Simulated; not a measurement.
# Ag2Dy, LDA: a self-consistent calculation at fixed positions

Program: an electronic-structure code (development build), plane waves with its own PAW datasets. The cell is a known structure type with other elements put in, then strained and with its atoms displaced. It was generated, and needn't be a real material.

## Input

Lengths are in Å, energies in eV and positions fractional. Keys for the starting density, mixing and convergence are left out.

```yaml
crystal:
  lattice:
    - [-0.018676, 3.699976, -0.000188]
    - [3.73785, -0.018676, 0.008033]
    - [1.849569, 1.840884, -4.623905]
  atoms:
    - { symbol: Ag, position: [0.313122, 0.282519, 0.359864] }
    - { symbol: Ag, position: [0.680122, 0.665615, 0.646798] }
    - { symbol: Dy, position: [0.988694, 0.983156, 0.985776] }
kpoints:
  mp_grid: { grid: [5, 5, 4], shift: [0.0, 0.0, 0.0] }
magnetization:
  spin_polarized: false
scf:
  occupations: { method: fermi_dirac }
  lower_state_search: "off"
hamiltonian:
  pseudopotentials: { kind: paw }
  xc: lda
basis:
  ecutwfc: 420
```

## Result

- Free energy: -25304.4403 eV per cell, -8434.8134 eV per atom (its zero depends on the PAW datasets)
- Energy extrapolated to zero smearing: -25304.0257 eV per cell
- Valence electrons: 58
- k-points at the start of the run: 51
- Spin: not polarised

Electrons near each atom are the smooth valence density's integral over a sphere (radii in Å: Ag 1.40, Dy 1.40). The spheres may overlap, only waves up to 11 Å⁻¹ are summed, and the values aren't ionic charges.

| Atom | Electrons |
|---|---|
| Ag 1 | 18.11 |
| Ag 2 | 18.13 |
| Dy 3 | 17.92 |

Long-wave Fourier components of the smooth valence density, as its integral over the cell times exp(-iG·r), in electrons:

| h k l | d, Å | Re | Im |
|---|---|---|---|
| 0 0 1 | 4.628 | -3.72 | 1.84 |
| 0 1 0 | 3.471 | 3.98 | -0.16 |
| 0 1 1 | 3.461 | -0.39 | 0.70 |
| 1 0 1 | 3.436 | 0.78 | 2.21 |
| 1 0 0 | 3.435 | 2.57 | 0.74 |
| 1 -1 0 | 2.643 | 34.0 | -3.61 |
| 1 1 1 | 2.616 | 33.1 | 6.64 |
| 0 1 -1 | 2.384 | 29.8 | 3.77 |
| 0 1 2 | 2.374 | 30.1 | 5.37 |
| 1 0 2 | 2.370 | 30.2 | 2.15 |
| 1 0 -1 | 2.369 | 30.2 | 0.65 |
| 0 0 2 | 2.314 | 5.42 | 2.02 |
| 1 -1 1 | 2.298 | -2.64 | 2.67 |
| 1 -1 -1 | 2.292 | -1.22 | 0.11 |

This state isn't known to be the ground state.
